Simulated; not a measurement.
# As7InZn8, r2SCAN: a self-consistent calculation at fixed positions

Program: an electronic-structure code (development build), plane waves with its own PAW datasets. The cell is a crystal's, with a point defect. It was generated, and needn't be a real material.

## Input

Lengths are in Å, energies in eV and positions fractional. Keys for the starting density, mixing and convergence are left out.

```yaml
crystal:
  lattice:
    - [5.933341, -0.072841, 0.02193]
    - [-0.093644, 7.143083, -0.024658]
    - [0.029288, -0.025615, 7.764654]
  atoms:
    - { symbol: As, position: [0.143984, 0.052738, 0.097166] }
    - { symbol: As, position: [0.362592, 0.923936, 0.607777] }
    - { symbol: As, position: [0.646786, 0.422871, 0.905743] }
    - { symbol: As, position: [0.855296, 0.556928, 0.408385] }
    - { symbol: In, position: [0.855699, 0.925039, 0.895761] }
    - { symbol: As, position: [0.630338, 0.095007, 0.393362] }
    - { symbol: As, position: [0.365417, 0.580193, 0.118203] }
    - { symbol: As, position: [0.134764, 0.414758, 0.60638] }
    - { symbol: Zn, position: [0.548887, 0.626355, 0.628856] }
    - { symbol: Zn, position: [0.948233, 0.400379, 0.120118] }
    - { symbol: Zn, position: [0.037528, 0.887472, 0.360315] }
    - { symbol: Zn, position: [0.473652, 0.136651, 0.873077] }
    - { symbol: Zn, position: [0.455819, 0.37817, 0.359751] }
    - { symbol: Zn, position: [0.050103, 0.61782, 0.875284] }
    - { symbol: Zn, position: [0.961355, 0.114677, 0.618418] }
    - { symbol: Zn, position: [0.52951, 0.883745, 0.13823] }
kpoints:
  mp_grid: { grid: [3, 3, 3], shift: [0.0, 0.5, 0.5] }
magnetization:
  spin_polarized: false
scf:
  occupations: { method: fermi_dirac }
  lower_state_search: "off"
hamiltonian:
  pseudopotentials: { kind: paw }
  xc: r2scan
basis:
  ecutwfc: 500
```

## Result

- Free energy: -66269.4045 eV per cell, -4141.8378 eV per atom (its zero depends on the PAW datasets)
- Energy extrapolated to zero smearing: -66269.3356 eV per cell
- Valence electrons: 214
- k-points at the start of the run: 14
- Spin: not polarised

Electrons near each atom are the smooth valence density's integral over a sphere (radii in Å: As 1.40, In 1.40, Zn 1.40). The spheres may overlap, only waves up to 11 Å⁻¹ are summed, and the values aren't ionic charges.

| Atom | Electrons |
|---|---|
| As 1 | 14.19 |
| As 2 | 14.03 |
| As 3 | 14.15 |
| As 4 | 14.12 |
| In 5 | 11.68 |
| As 6 | 14.11 |
| As 7 | 14.10 |
| As 8 | 14.11 |
| Zn 9 | 11.18 |
| Zn 10 | 11.21 |
| Zn 11 | 11.18 |
| Zn 12 | 11.32 |
| Zn 13 | 11.34 |
| Zn 14 | 11.26 |
| Zn 15 | 11.32 |
| Zn 16 | 11.33 |

Long-wave Fourier components of the smooth valence density, as its integral over the cell times exp(-iG·r), in electrons:

| h k l | d, Å | Re | Im |
|---|---|---|---|
| 0 0 1 | 7.764 | -0.95 | -3.24 |
| 0 1 0 | 7.141 | -2.63 | -2.53 |
| 1 0 0 | 5.932 | -3.03 | -0.33 |
| 0 1 -1 | 5.274 | -2.78 | 2.86 |
| 0 1 1 | 5.239 | -0.31 | 1.39 |
| 1 0 1 | 4.730 | -1.69 | 0.73 |
| 1 0 -1 | 4.697 | -0.90 | -3.73 |
| 1 -1 0 | 4.621 | -6.06 | -5.93 |
| 1 1 0 | 4.507 | 2.10 | -4.07 |
| 1 -1 1 | 3.988 | -0.95 | -4.58 |
| 1 -1 -1 | 3.954 | 3.66 | -3.69 |
| 1 1 1 | 3.900 | 8.19 | -3.21 |
| 1 1 -1 | 3.896 | 4.61 | 5.95 |
| 0 0 2 | 3.882 | 19.9 | -3.80 |

This state isn't known to be the ground state.
